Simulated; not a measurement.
# Ir3Ti, PBEsol with spin-orbit coupling: a self-consistent calculation at fixed positions

Program: an electronic-structure code (development build), plane waves with its own PAW datasets. The cell is strained, with displaced atoms. It was generated, and needn't be a real material.

## Input

Lengths are in Å, energies in eV and positions fractional. Keys for the starting density, mixing and convergence are left out.

```yaml
crystal:
  lattice:
    - [3.857147, 0.001734, 0.040248]
    - [0.001734, 4.124861, 0.140674]
    - [0.040248, 0.140674, 3.895317]
  atoms:
    - { symbol: Ir, position: [0.98986, 0.508293, 0.480902] }
    - { symbol: Ir, position: [0.473055, 0.010783, 0.507072] }
    - { symbol: Ir, position: [0.49454, 0.531016, 0.006493] }
    - { symbol: Ti, position: [0.002825, 0.98347, 0.018996] }
kpoints:
  mp_grid: { grid: [5, 5, 5], shift: [0.0, 0.5, 0.5] }
magnetization:
  noncollinear: true
  spin_orbit: true
scf:
  occupations: { method: fermi_dirac, width: 0.0107 }
hamiltonian:
  pseudopotentials: { kind: paw_fr }
  xc: pbesol
basis:
  ecutwfc: 420
```

## Result

- Free energy: -37966.8608 eV per cell, -9491.7152 eV per atom (its zero depends on the PAW datasets)
- Energy extrapolated to zero smearing: -37966.8602 eV per cell
- Valence electrons: 63
- k-points at the start of the run: 63
- Spin: spinor wavefunctions, with every site's spin moment under 0.01 μB

Electrons near each atom are the smooth valence density's integral over a sphere (radii in Å: Ir 1.40, Ti 1.40). The spheres may overlap, only waves up to 11 Å⁻¹ are summed, and the values aren't ionic charges.

| Atom | Electrons |
|---|---|
| Ir 1 | 16.02 |
| Ir 2 | 16.00 |
| Ir 3 | 16.02 |
| Ti 4 | 11.13 |

Long-wave Fourier components of the smooth valence density, as the integral over the cell of the density times exp(-iG·r), in electrons:

| h k l | d, Å | Re | Im |
|---|---|---|---|
| 0 1 0 | 4.117 | -3.46 | 3.21 |
| 0 0 1 | 3.888 | -3.46 | -2.47 |
| 1 0 0 | 3.857 | -3.31 | -1.86 |
| 0 1 1 | 2.931 | -2.26 | 3.93 |
| 1 -1 0 | 2.815 | -2.38 | -2.02 |
| 1 1 0 | 2.814 | -2.50 | -1.94 |
| 1 0 1 | 2.767 | -2.31 | -1.43 |
| 0 1 -1 | 2.733 | -2.49 | 1.56 |
| 1 0 -1 | 2.710 | -2.44 | 2.41 |
| 1 1 1 | 2.351 | 27.6 | -0.28 |
| 1 -1 -1 | 2.316 | 26.7 | 3.86 |
| 1 -1 1 | 2.245 | 25.4 | 2.88 |
| 1 1 -1 | 2.214 | 25.1 | 0.55 |
| 0 2 0 | 2.058 | 22.1 | -2.66 |

This state isn't known to be the ground state.
